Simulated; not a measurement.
# Na7, r2SCAN: a self-consistent calculation at fixed positions

Program: an electronic-structure code (development build), plane waves with its own PAW datasets. The cell is a crystal's, with a point defect. It was generated, and needn't be a real material.

## Input

Lengths are in Å, energies in eV and positions fractional. Keys for the starting density, mixing and convergence are left out.

```yaml
crystal:
  lattice:
    - [-1.724488, 1.726748, 5.177282]
    - [3.453284, -3.452008, 3.452462]
    - [5.177864, 1.726096, -1.724077]
  atoms:
    - { symbol: Na, position: [0.008992, 0.978448, 0.015945] }
    - { symbol: Na, position: [0.001748, 0.46453, 0.012736] }
    - { symbol: Na, position: [0.492491, 0.511329, 0.472146] }
    - { symbol: Na, position: [0.49851, 0.236171, 0.992369] }
    - { symbol: Na, position: [0.517207, 0.017453, 0.519893] }
    - { symbol: Na, position: [0.522653, 0.727568, 0.022676] }
    - { symbol: Na, position: [0.986029, 0.728961, 0.469702] }
kpoints:
  mp_grid: { grid: [4, 3, 4], shift: [0.5, 0.0, 0.5] }
magnetization:
  spin_polarized: false
scf:
  occupations: { method: fermi_dirac, width: 0.0403 }
  lower_state_search: "off"
hamiltonian:
  pseudopotentials: { kind: paw }
  xc: r2scan
basis:
  ecutwfc: 500
```

## Result

- Free energy: -10417.0535 eV per cell, -1488.1505 eV per atom (its zero depends on the PAW datasets)
- Energy extrapolated to zero smearing: -10417.0442 eV per cell
- Valence electrons: 63
- k-points at the start of the run: 24
- Spin: not polarised

Electrons near each atom are the smooth valence density's integral over a sphere (radii in Å: Na 1.40). The spheres may overlap, only waves up to 11 Å⁻¹ are summed, and the values aren't ionic charges.

| Atom | Electrons |
|---|---|
| Na 1 | 8.40 |
| Na 2 | 8.39 |
| Na 3 | 8.41 |
| Na 4 | 8.38 |
| Na 5 | 8.38 |
| Na 6 | 8.41 |
| Na 7 | 8.37 |

Long-wave Fourier components of the smooth valence density, as its integral over the cell times exp(-iG·r), in electrons:

| h k l | d, Å | Re | Im |
|---|---|---|---|
| 0 1 0 | 5.638 | -1.38 | 6.88 |
| 1 0 0 | 4.883 | -7.65 | 1.65 |
| 0 0 1 | 4.882 | 7.90 | -3.97 |
| 1 0 -1 | 4.880 | 7.69 | 1.11 |
| 0 1 1 | 4.367 | 3.63 | -5.33 |
| 1 1 0 | 4.367 | -2.06 | 7.74 |
| 1 -1 -1 | 3.690 | 1.76 | 8.58 |
| 1 1 -1 | 3.689 | 1.15 | -7.02 |
| 1 -1 0 | 3.255 | 1.07 | -5.91 |
| 0 1 -1 | 3.255 | -2.13 | -9.18 |
| 1 1 1 | 2.945 | 0.48 | -10.1 |
| 1 0 1 | 2.819 | 6.45 | -1.97 |
| 0 2 1 | 2.819 | -6.94 | 5.87 |
| 1 2 0 | 2.819 | 6.22 | 6.57 |

This state isn't known to be the ground state.
